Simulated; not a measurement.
# Be4Cu4, PBEsol: a self-consistent calculation at fixed positions

Program: an electronic-structure code (development build), plane waves with its own PAW datasets. The cell is a crystal's, with a point defect. It was generated, and needn't be a real material.

## Input

Lengths are in Å, energies in eV and positions fractional. Keys for the starting density, mixing and convergence are left out.

```yaml
crystal:
  lattice:
    - [2.748968, 0.004759, -2.771144]
    - [0.003008, 5.508589, -0.00651]
    - [2.744731, -0.001751, 2.766906]
  atoms:
    - { symbol: Be, position: [0.030148, 0.002015, 0.983954] }
    - { symbol: Be, position: [0.024335, 0.499483, 0.006179] }
    - { symbol: Be, position: [0.50004, 0.007516, 0.499215] }
    - { symbol: Cu, position: [0.510713, 0.500107, 0.507476] }
    - { symbol: Cu, position: [0.997261, 0.255749, 0.508251] }
    - { symbol: Be, position: [0.000489, 0.761865, 0.496914] }
    - { symbol: Cu, position: [0.494188, 0.248091, 0.002416] }
    - { symbol: Cu, position: [0.504104, 0.75224, 0.978517] }
kpoints:
  mp_grid: { grid: [5, 3, 5], shift: [0.0, 0.5, 0.0] }
magnetization:
  spin_polarized: false
scf:
  occupations: { method: fermi_dirac }
  lower_state_search: "off"
hamiltonian:
  pseudopotentials: { kind: paw }
  xc: pbesol
basis:
  ecutwfc: 420
```

## Result

- Free energy: -26716.3888 eV per cell, -3339.5486 eV per atom (its zero depends on the PAW datasets)
- Energy extrapolated to zero smearing: -26716.3440 eV per cell
- Valence electrons: 84
- k-points at the start of the run: 38
- Spin: not polarised

Electrons near each atom are the smooth valence density's integral over a sphere (radii in Å: Be 1.31, Cu 1.40). The spheres may overlap, only waves up to 11 Å⁻¹ are summed, and the values aren't ionic charges.

| Atom | Electrons |
|---|---|
| Be 1 | 2.00 |
| Be 2 | 1.96 |
| Be 3 | 1.97 |
| Cu 4 | 18.96 |
| Cu 5 | 18.88 |
| Be 6 | 1.84 |
| Cu 7 | 18.87 |
| Cu 8 | 18.83 |

Long-wave Fourier components of the smooth valence density, as the integral over the cell of the density times exp(-iG·r), in electrons:

| h k l | d, Å | Re | Im |
|---|---|---|---|
| 0 1 0 | 5.509 | -16.1 | -16.1 |
| 1 0 0 | 3.903 | -30.2 | 0.83 |
| 0 0 1 | 3.897 | -0.11 | 3.56 |
| 1 1 0 | 3.188 | 12.7 | -15.3 |
| 0 1 -1 | 3.183 | 16.6 | 14.7 |
| 1 -1 0 | 3.181 | 14.0 | 13.2 |
| 0 1 1 | 3.180 | 13.7 | 13.5 |
| 1 0 -1 | 2.769 | -26.9 | 0.05 |
| 0 2 0 | 2.754 | -27.0 | 1.05 |
| 1 0 1 | 2.747 | -27.0 | -3.09 |
| 1 1 -1 | 2.476 | -16.5 | 13.2 |
| 1 -1 -1 | 2.472 | -9.05 | -12.7 |
| 1 1 1 | 2.459 | -11.0 | 14.4 |
| 1 -1 1 | 2.457 | -14.2 | -11.4 |

This state isn't known to be the ground state.
